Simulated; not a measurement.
# Lu2Si2O7, a composed functional: a self-consistent calculation at fixed positions

Program: an electronic-structure code (development build), plane waves with its own PAW datasets. The cell is a slab in vacuum. It was generated, and needn't be a real material.

## Input

Lengths are in Å, energies in eV and positions fractional. Keys for the starting density, mixing and convergence are left out.

```yaml
crystal:
  lattice:
    - [5.637703, 0.0, 0.0]
    - [-1.472349, 5.443841, 0.0]
    - [0.0, 0.0, 21.49847889]
  atoms:
    - { symbol: Lu, position: [0.434135, 0.789034, 0.55568846] }
    - { symbol: Lu, position: [0.806108, 0.404157, 0.55911968] }
    - { symbol: Si, position: [0.287572, 0.27856, 0.46226636] }
    - { symbol: Si, position: [0.808028, 0.794279, 0.42352243] }
    - { symbol: O, position: [0.031348, 0.059925, 0.43673435] }
    - { symbol: O, position: [0.420537, 0.438296, 0.39537681] }
    - { symbol: O, position: [0.680102, 0.696246, 0.49638326] }
    - { symbol: O, position: [0.492278, 0.161046, 0.50751861] }
    - { symbol: O, position: [0.051185, 0.760641, 0.60439275] }
    - { symbol: O, position: [0.74994, 0.034407, 0.60462319] }
    - { symbol: O, position: [0.179666, 0.455408, 0.51365522] }
kpoints:
  mp_grid: { grid: [4, 4, 1], shift: [0.0, 0.0, 0.0] }
magnetization:
  spin_polarized: false
scf:
  occupations: { method: fermi_dirac }
  lower_state_search: "off"
hamiltonian:
  pseudopotentials: { kind: paw }
  xc: { exchange: r2scan, correlation: pbe }
efield:
  axis: 3
  dipole_correction: true
  amplitude: 0.142
basis:
  ecutwfc: 500
```

## Result

- Free energy: -34745.3714 eV per cell, -3158.6701 eV per atom (its zero depends on the PAW datasets)
- Energy extrapolated to zero smearing: -34745.2317 eV per cell
- Valence electrons: 100
- k-points at the start of the run: 10
- Spin: not polarised

Electrons near each atom are the smooth valence density's integral over a sphere (radii in Å: Lu 1.40, Si 1.40, O 0.95). The spheres may overlap, only waves up to 11 Å⁻¹ are summed, and the values aren't ionic charges.

| Atom | Electrons |
|---|---|
| Lu 1 | 23.00 |
| Lu 2 | 22.81 |
| Si 3 | 5.48 |
| Si 4 | 3.95 |
| O 5 | 5.86 |
| O 6 | 5.56 |
| O 7 | 5.84 |
| O 8 | 5.80 |
| O 9 | 5.46 |
| O 10 | 5.54 |
| O 11 | 5.84 |

Long-wave Fourier components of the smooth valence density, as its integral over the cell times exp(-iG·r), in electrons:

| h k l | d, Å | Re | Im |
|---|---|---|---|
| 0 0 1 | 21.498 | -91.0 | 16.7 |
| 0 0 2 | 10.749 | 67.2 | -29.9 |
| 0 0 3 | 7.166 | -36.4 | 37.2 |
| 0 1 0 | 5.444 | -10.5 | 7.91 |
| 1 0 0 | 5.442 | -11.5 | 11.3 |
| 0 0 4 | 5.375 | 7.74 | -38.2 |
| 0 1 1 | 5.277 | 3.61 | -6.94 |
| 0 1 -1 | 5.277 | 16.8 | -6.91 |
| 1 0 1 | 5.276 | 3.67 | -9.95 |
| 1 0 -1 | 5.276 | 19.2 | -10.1 |
| 0 1 2 | 4.856 | 1.88 | 6.27 |
| 0 1 -2 | 4.856 | -20.3 | 2.40 |
| 1 0 2 | 4.855 | 2.07 | 8.33 |
| 1 0 -2 | 4.855 | -24.0 | 5.04 |

This state isn't known to be the ground state.
